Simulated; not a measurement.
# Ba3Zr2S7, a composed functional: a self-consistent calculation at fixed positions

Program: an electronic-structure code (development build), plane waves with its own PAW datasets. The cell is a slab in vacuum. It was generated, and needn't be a real material.

## Input

Lengths are in Å, energies in eV and positions fractional. Keys for the starting density, mixing and convergence are left out.

```yaml
crystal:
  lattice:
    - [4.819856, 0.0, 0.0]
    - [0.008991, -5.029962, 0.0]
    - [0.0, 0.0, 24.022516]
  atoms:
    - { symbol: Ba, position: [0.432905, 0.48613, 0.449107] }
    - { symbol: Ba, position: [0.4366, 0.499541, 0.276874] }
    - { symbol: Ba, position: [0.939026, 0.986375, 0.132785] }
    - { symbol: Zr, position: [0.462976, 0.493872, 0.05214] }
    - { symbol: Zr, position: [0.931313, 0.012488, 0.353204] }
    - { symbol: S, position: [0.465916, 0.938083, 0.046619] }
    - { symbol: S, position: [0.962032, 0.480614, 0.044014] }
    - { symbol: S, position: [0.925351, 0.485024, 0.351122] }
    - { symbol: S, position: [0.405775, 0.002976, 0.349254] }
    - { symbol: S, position: [0.432113, 0.465061, 0.154879] }
    - { symbol: S, position: [0.931197, 0.93528, 0.258949] }
    - { symbol: S, position: [0.900092, 0.999876, 0.449169] }
kpoints:
  mp_grid: { grid: [4, 4, 1], shift: [0.0, 0.5, 0.0] }
magnetization:
  spin_polarized: false
scf:
  occupations: { method: fermi_dirac }
  lower_state_search: "off"
hamiltonian:
  pseudopotentials: { kind: paw }
  xc: { exchange: pbe, correlation: lda }
basis:
  ecutwfc: 420
```

## Result

- Free energy: -32949.9391 eV per cell, -2745.8283 eV per atom (its zero depends on the PAW datasets)
- Energy extrapolated to zero smearing: -32949.9376 eV per cell
- Valence electrons: 96
- k-points at the start of the run: 8
- Spin: not polarised

Electrons near each atom are the smooth valence density's integral over a sphere (radii in Å: Ba 1.40, Zr 1.40, S 1.32). The spheres may overlap, only waves up to 11 Å⁻¹ are summed, and the values aren't ionic charges.

| Atom | Electrons |
|---|---|
| Ba 1 | 7.30 |
| Ba 2 | 7.44 |
| Ba 3 | 7.37 |
| Zr 4 | 10.26 |
| Zr 5 | 10.55 |
| S 6 | 5.56 |
| S 7 | 5.54 |
| S 8 | 5.62 |
| S 9 | 5.68 |
| S 10 | 5.41 |
| S 11 | 5.55 |
| S 12 | 5.47 |

Long-wave Fourier components of the smooth valence density, as its integral over the cell times exp(-iG·r), in electrons:

| h k l | d, Å | Re | Im |
|---|---|---|---|
| 0 0 1 | 24.023 | 1.53 | -58.9 |
| 0 0 2 | 12.011 | 6.61 | 6.96 |
| 0 0 3 | 8.008 | 18.3 | -29.1 |
| 0 0 4 | 6.006 | -6.41 | -18.3 |
| 0 1 0 | 5.030 | -1.92 | 0.53 |
| 0 1 1 | 4.923 | -9.41 | -0.77 |
| 0 1 -1 | 4.923 | -10.4 | 4.45 |
| 1 0 0 | 4.820 | -1.86 | 1.51 |
| 0 0 5 | 4.804 | -6.55 | -9.44 |
| 1 0 1 | 4.726 | -7.20 | -5.50 |
| 1 0 -1 | 4.726 | -10.4 | -0.69 |
| 0 1 2 | 4.640 | -6.36 | 8.24 |
| 0 1 -2 | 4.640 | -9.08 | -9.77 |
| 1 0 2 | 4.473 | -10.6 | 7.39 |

This state isn't known to be the ground state.
